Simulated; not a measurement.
# Mn6Sb2, PBE: a self-consistent calculation at fixed positions

Program: an electronic-structure code (development build), plane waves with its own PAW datasets. The cell is a known structure type with other elements put in, then strained and with its atoms displaced. It was generated, and needn't be a real material.

## Input

Lengths are in Å, energies in eV and positions fractional. Keys for the starting density, mixing and convergence are left out.

```yaml
crystal:
  lattice:
    - [5.486602, 0.007316, 0.013887]
    - [0.005924, 4.45371, -0.006447]
    - [0.012148, -0.006965, 4.859468]
  atoms:
    - { symbol: Mn, position: [0.272007, 0.018902, 0.797014] }
    - { symbol: Mn, position: [0.759943, 0.040089, 0.814819] }
    - { symbol: Mn, position: [0.759831, 0.478106, 0.170654] }
    - { symbol: Mn, position: [0.266638, 0.478393, 0.217008] }
    - { symbol: Sb, position: [0.968259, 0.952139, 0.316727] }
    - { symbol: Sb, position: [0.530608, 0.484874, 0.652867] }
    - { symbol: Mn, position: [0.027353, 0.534542, 0.723433] }
    - { symbol: Mn, position: [0.505869, 0.055798, 0.301436] }
kpoints:
  mp_grid: { grid: [4, 4, 4], shift: [0.0, 0.5, 0.5] }
magnetization:
  spin_polarized: false
scf:
  occupations: { method: fermi_dirac }
  lower_state_search: "off"
hamiltonian:
  pseudopotentials: { kind: paw }
  xc: pbe
basis:
  ecutwfc: 420
```

## Result

- Free energy: -36357.6521 eV per cell, -4544.7065 eV per atom (its zero depends on the PAW datasets)
- Energy extrapolated to zero smearing: -36357.3608 eV per cell
- Valence electrons: 120
- k-points at the start of the run: 32
- Spin: not polarised

Electrons near each atom are the smooth valence density's integral over a sphere (radii in Å: Mn 1.40, Sb 1.40). The spheres may overlap, only waves up to 11 Å⁻¹ are summed, and the values aren't ionic charges.

| Atom | Electrons |
|---|---|
| Mn 1 | 14.49 |
| Mn 2 | 14.70 |
| Mn 3 | 14.77 |
| Mn 4 | 14.60 |
| Sb 5 | 13.36 |
| Sb 6 | 13.45 |
| Mn 7 | 14.55 |
| Mn 8 | 14.78 |

Long-wave Fourier components of the smooth valence density, as its integral over the cell times exp(-iG·r), in electrons:

| h k l | d, Å | Re | Im |
|---|---|---|---|
| 1 0 0 | 5.487 | -1.78 | 3.24 |
| 0 0 1 | 4.859 | -0.17 | -0.40 |
| 0 1 0 | 4.454 | -1.18 | -7.39 |
| 1 0 1 | 3.647 | 5.23 | 7.24 |
| 1 0 -1 | 3.629 | 1.51 | -1.91 |
| 1 1 0 | 3.462 | -1.30 | 12.2 |
| 1 -1 0 | 3.453 | -4.68 | -8.11 |
| 0 1 -1 | 3.288 | 1.81 | -6.35 |
| 0 1 1 | 3.279 | -1.44 | 1.75 |
| 1 -1 1 | 2.822 | -4.56 | -3.34 |
| 1 1 1 | 2.821 | 3.18 | -4.97 |
| 1 1 -1 | 2.819 | -8.33 | -4.64 |
| 1 -1 -1 | 2.808 | -4.73 | 5.45 |
| 2 0 0 | 2.743 | -4.29 | 3.24 |

This state isn't known to be the ground state.
